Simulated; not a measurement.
# Re2F8O4Pd2, a composed functional: a self-consistent calculation at fixed positions

Program: an electronic-structure code (development build), plane waves with its own PAW datasets. The cell is a known structure type with other elements put in, at an estimated volume. It was generated, and needn't be a real material.

## Input

Lengths are in Å, energies in eV and positions fractional. Keys for the starting density, mixing and convergence are left out.

```yaml
crystal:
  lattice:
    - [4.81097001, 0.0, 0.0]
    - [0.0, 4.81097001, 0.0]
    - [0.0, 0.0, 9.03774276]
  atoms:
    - { symbol: Re, position: [0.0, 0.5, 0.77478] }
    - { symbol: Re, position: [0.5, 0.0, 0.22522] }
    - { symbol: F, position: [0.2239, 0.2761, 0.2565] }
    - { symbol: F, position: [0.2761, 0.7761, 0.7435] }
    - { symbol: F, position: [0.7761, 0.7239, 0.2565] }
    - { symbol: F, position: [0.7239, 0.2239, 0.7435] }
    - { symbol: F, position: [0.1851, 0.3149, 0.5975] }
    - { symbol: F, position: [0.3149, 0.8149, 0.4025] }
    - { symbol: F, position: [0.8149, 0.6851, 0.5975] }
    - { symbol: F, position: [0.6851, 0.1851, 0.4025] }
    - { symbol: O, position: [0.1926, 0.3074, 0.896] }
    - { symbol: O, position: [0.3074, 0.8074, 0.104] }
    - { symbol: O, position: [0.8074, 0.6926, 0.896] }
    - { symbol: O, position: [0.6926, 0.1926, 0.104] }
    - { symbol: Pd, position: [0.0, 0.5, 0.4148] }
    - { symbol: Pd, position: [0.5, 0.0, 0.5852] }
kpoints:
  mp_grid: { grid: [4, 4, 2], shift: [0.0, 0.0, 0.0] }
magnetization:
  spin_polarized: false
scf:
  occupations: { method: gaussian, width: 0.0922 }
  lower_state_search: "off"
hamiltonian:
  pseudopotentials: { kind: paw }
  xc: { exchange: r2scan, correlation: pbe }
basis:
  ecutwfc: 500
```

## Result

- Free energy: -44471.9504 eV per cell, -2779.4969 eV per atom (its zero depends on the PAW datasets)
- Energy extrapolated to zero smearing: -44471.9064 eV per cell
- Valence electrons: 146
- k-points at the start of the run: 12
- Spin: not polarised

Electrons near each atom are the smooth valence density's integral over a sphere (radii in Å: Re 1.40, F 0.96, O 0.95, Pd 1.40). The spheres may overlap, only waves up to 11 Å⁻¹ are summed, and the values aren't ionic charges.

| Atom | Electrons |
|---|---|
| Re 1 | 15.18 |
| Re 2 | 15.18 |
| F 3 | 6.81 |
| F 4 | 6.81 |
| F 5 | 6.81 |
| F 6 | 6.81 |
| F 7 | 6.82 |
| F 8 | 6.82 |
| F 9 | 6.82 |
| F 10 | 6.82 |
| O 11 | 5.72 |
| O 12 | 5.72 |
| O 13 | 5.72 |
| O 14 | 5.72 |
| Pd 15 | 17.37 |
| Pd 16 | 17.37 |

Long-wave Fourier components of the smooth valence density, as its integral over the cell times exp(-iG·r), in electrons:

| h k l | d, Å | Re | Im |
|---|---|---|---|
| 0 0 1 | 9.038 | -29.8 | 0.00 |
| 0 0 2 | 4.519 | -17.4 | 0.00 |
| 0 1 1 | 4.247 | 0.00 | -12.1 |
| 0 1 -1 | 4.247 | 0.00 | 12.1 |
| 1 0 1 | 4.247 | 0.00 | 12.1 |
| 1 0 -1 | 4.247 | 0.00 | -12.1 |
| 1 1 0 | 3.402 | -49.8 | 0.00 |
| 1 -1 0 | 3.402 | -49.8 | 0.00 |
| 0 1 2 | 3.294 | 0.00 | -25.4 |
| 0 1 -2 | 3.294 | 0.00 | 25.4 |
| 1 0 2 | 3.294 | 0.00 | 25.4 |
| 1 0 -2 | 3.294 | 0.00 | -25.4 |
| 1 1 1 | 3.184 | 19.3 | 1.09 |
| 1 1 -1 | 3.184 | 19.3 | -1.09 |

This state isn't known to be the ground state.
